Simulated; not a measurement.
# VCl7Cs2Na2, r2SCAN: a self-consistent calculation at fixed positions

Program: an electronic-structure code (development build), plane waves with its own PAW datasets. The system is an isolated atom, molecule or cluster in a periodic box.

## Input

Lengths are in Å, energies in eV and positions fractional. Keys for the starting density, mixing and convergence are left out.

```yaml
crystal:
  lattice:
    - [15.801315, 0.0, 0.0]
    - [0.0, 19.882669, 0.0]
    - [0.0, 0.0, 16.003362]
  atoms:
    - { symbol: V, position: [0.460761011, 0.500794743, 0.45867928], spin: 2 }
    - { symbol: Cl, position: [0.49447976, 0.382976351, 0.428549611] }
    - { symbol: Cl, position: [0.610297534, 0.532258468, 0.433124569] }
    - { symbol: Cl, position: [0.493178464, 0.479692879, 0.597915128] }
    - { symbol: Cl, position: [0.428942164, 0.519390107, 0.311574045] }
    - { symbol: Cl, position: [0.432914756, 0.614023714, 0.48799123] }
    - { symbol: Cl, position: [0.310859359, 0.472560648, 0.487412379] }
    - { symbol: Cs, position: [0.689140641, 0.380205145, 0.548784801] }
    - { symbol: Cs, position: [0.543513833, 0.678243233, 0.306934659] }
    - { symbol: Na, position: [0.394724593, 0.752951349, 0.537706022] }
    - { symbol: Cl, position: [0.428093443, 0.729798445, 0.693065341] }
    - { symbol: Na, position: [0.520323975, 0.247048651, 0.38653787] }
kpoints:
  mp_grid: { grid: [1, 1, 1], shift: [0.0, 0.0, 0.0] }
magnetization:
  spin_polarized: true
scf:
  occupations: { method: fermi_dirac }
hamiltonian:
  pseudopotentials: { kind: paw }
  xc: r2scan
basis:
  ecutwfc: 500
```

## Result

- Free energy: -24866.5497 eV per cell, -2072.2125 eV per atom (its zero depends on the PAW datasets)
- Energy extrapolated to zero smearing: -24866.4838 eV per cell
- Valence electrons: 98
- k-points at the start of the run: 1
- Spin: collinear
- Total spin moment of the cell: about 2.0 μB

Electrons near each atom are the smooth valence density's integral over a sphere (radii in Å: V 1.40, Cl 1.28, Cs 1.40, Na 1.40). The spheres may overlap, only waves up to 11 Å⁻¹ are summed, and the values aren't ionic charges. The spin moments are the program's own, from other spheres that don't overlap.

| Atom | Electrons | Spin moment, μB |
|---|---|---|
| V 1 | 11.94 | 1.59 |
| Cl 2 | 6.23 | 0.01 |
| Cl 3 | 6.22 | -0.01 |
| Cl 4 | 6.22 | -0.03 |
| Cl 5 | 6.21 | -0.02 |
| Cl 6 | 6.25 | 0.01 |
| Cl 7 | 6.17 | -0.04 |
| Cs 8 | 6.66 | 0.00 |
| Cs 9 | 6.66 | 0.00 |
| Na 10 | 8.15 | 0.00 |
| Cl 11 | 6.18 | 0.00 |
| Na 12 | 8.08 | 0.03 |

Long-wave Fourier components of the smooth valence density, as its integral over the cell times exp(-iG·r), in electrons:

| h k l | d, Å | Re | Im |
|---|---|---|---|
| 0 1 0 | 19.883 | -62.0 | 9.32 |
| 0 0 1 | 16.003 | -75.3 | -14.4 |
| 1 0 0 | 15.801 | -79.8 | -9.34 |
| 0 1 1 | 12.467 | 44.1 | 10.6 |
| 0 1 -1 | 12.467 | 56.0 | -14.0 |
| 1 1 0 | 12.370 | 61.4 | -4.86 |
| 1 -1 0 | 12.370 | 36.7 | 14.5 |
| 1 0 1 | 11.244 | 62.0 | 21.8 |
| 1 0 -1 | 11.244 | 57.4 | -7.24 |
| 0 2 0 | 9.941 | 12.2 | -0.56 |
| 1 1 1 | 9.787 | -40.4 | -5.45 |
| 1 1 -1 | 9.787 | -58.1 | 3.95 |
| 1 -1 1 | 9.787 | -31.7 | -24.3 |
| 1 -1 -1 | 9.787 | -24.6 | 11.2 |

This state isn't known to be the ground state.
